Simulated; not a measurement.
# O6Pb2PMg, PBE with spin-orbit coupling: a self-consistent calculation at fixed positions

Program: an electronic-structure code (development build), plane waves with its own PAW datasets. The cell is a known structure type with other elements put in, at an estimated volume. It was generated, and needn't be a real material.

## Input

Lengths are in Å, energies in eV and positions fractional. Keys for the starting density, mixing and convergence are left out.

```yaml
crystal:
  lattice:
    - [0.0, 3.818049, 3.818049]
    - [3.818049, 0.0, 3.818049]
    - [3.818049, 3.818049, 0.0]
  atoms:
    - { symbol: O, position: [0.7392, 0.2608, 0.2608] }
    - { symbol: O, position: [0.2608, 0.7392, 0.2608] }
    - { symbol: O, position: [0.2608, 0.7392, 0.7392] }
    - { symbol: O, position: [0.7392, 0.2608, 0.7392] }
    - { symbol: O, position: [0.2608, 0.2608, 0.7392] }
    - { symbol: O, position: [0.7392, 0.7392, 0.2608] }
    - { symbol: Pb, position: [0.25, 0.25, 0.25] }
    - { symbol: Pb, position: [0.75, 0.75, 0.75] }
    - { symbol: P, position: [0.5, 0.5, 0.5] }
    - { symbol: Mg, position: [0.0, 0.0, 0.0] }
kpoints:
  mp_grid: { grid: [4, 4, 4], shift: [0.0, 0.0, 0.0] }
magnetization:
  noncollinear: true
  spin_orbit: true
scf:
  occupations: { method: fermi_dirac }
hamiltonian:
  pseudopotentials: { kind: paw_fr }
  xc: pbe
basis:
  ecutwfc: 420
```

## Result

- Free energy: -29973.9127 eV per cell, -2997.3913 eV per atom (its zero depends on the PAW datasets)
- Energy extrapolated to zero smearing: -29973.8430 eV per cell
- Valence electrons: 79
- k-points at the start of the run: 8
- Spin: spinor wavefunctions, with every site's spin moment under 0.01 μB

Electrons near each atom are the smooth valence density's integral over a sphere (radii in Å: O 0.95, Pb 1.40, P 1.39, Mg 1.40). The spheres may overlap, only waves up to 11 Å⁻¹ are summed, and the values aren't ionic charges.

| Atom | Electrons |
|---|---|
| O 1 | 5.70 |
| O 2 | 5.70 |
| O 3 | 5.70 |
| O 4 | 5.70 |
| O 5 | 5.70 |
| O 6 | 5.70 |
| Pb 7 | 11.81 |
| Pb 8 | 11.81 |
| P 9 | 6.65 |
| Mg 10 | 10.14 |

Long-wave Fourier components of the smooth valence density, as its integral over the cell times exp(-iG·r), in electrons:

| h k l | d, Å | Re | Im |
|---|---|---|---|
| 1 1 1 | 4.409 | 3.27 | 0.00 |
| 0 1 0 | 4.409 | 3.27 | 0.00 |
| 1 0 0 | 4.409 | 3.27 | 0.00 |
| 0 0 1 | 4.409 | 3.27 | 0.00 |
| 0 1 1 | 3.818 | 2.01 | 0.00 |
| 1 0 1 | 3.818 | 2.01 | 0.00 |
| 1 1 0 | 3.818 | 2.01 | 0.00 |
| 0 1 -1 | 2.700 | 13.0 | 0.00 |
| 1 0 -1 | 2.700 | 13.0 | 0.00 |
| 1 1 2 | 2.700 | 13.0 | 0.00 |
| 1 2 1 | 2.700 | 13.0 | 0.00 |
| 1 -1 0 | 2.700 | 13.0 | 0.00 |
| 2 1 1 | 2.700 | 13.0 | 0.00 |
| 0 2 1 | 2.302 | 6.06 | 0.00 |

This state isn't known to be the ground state.
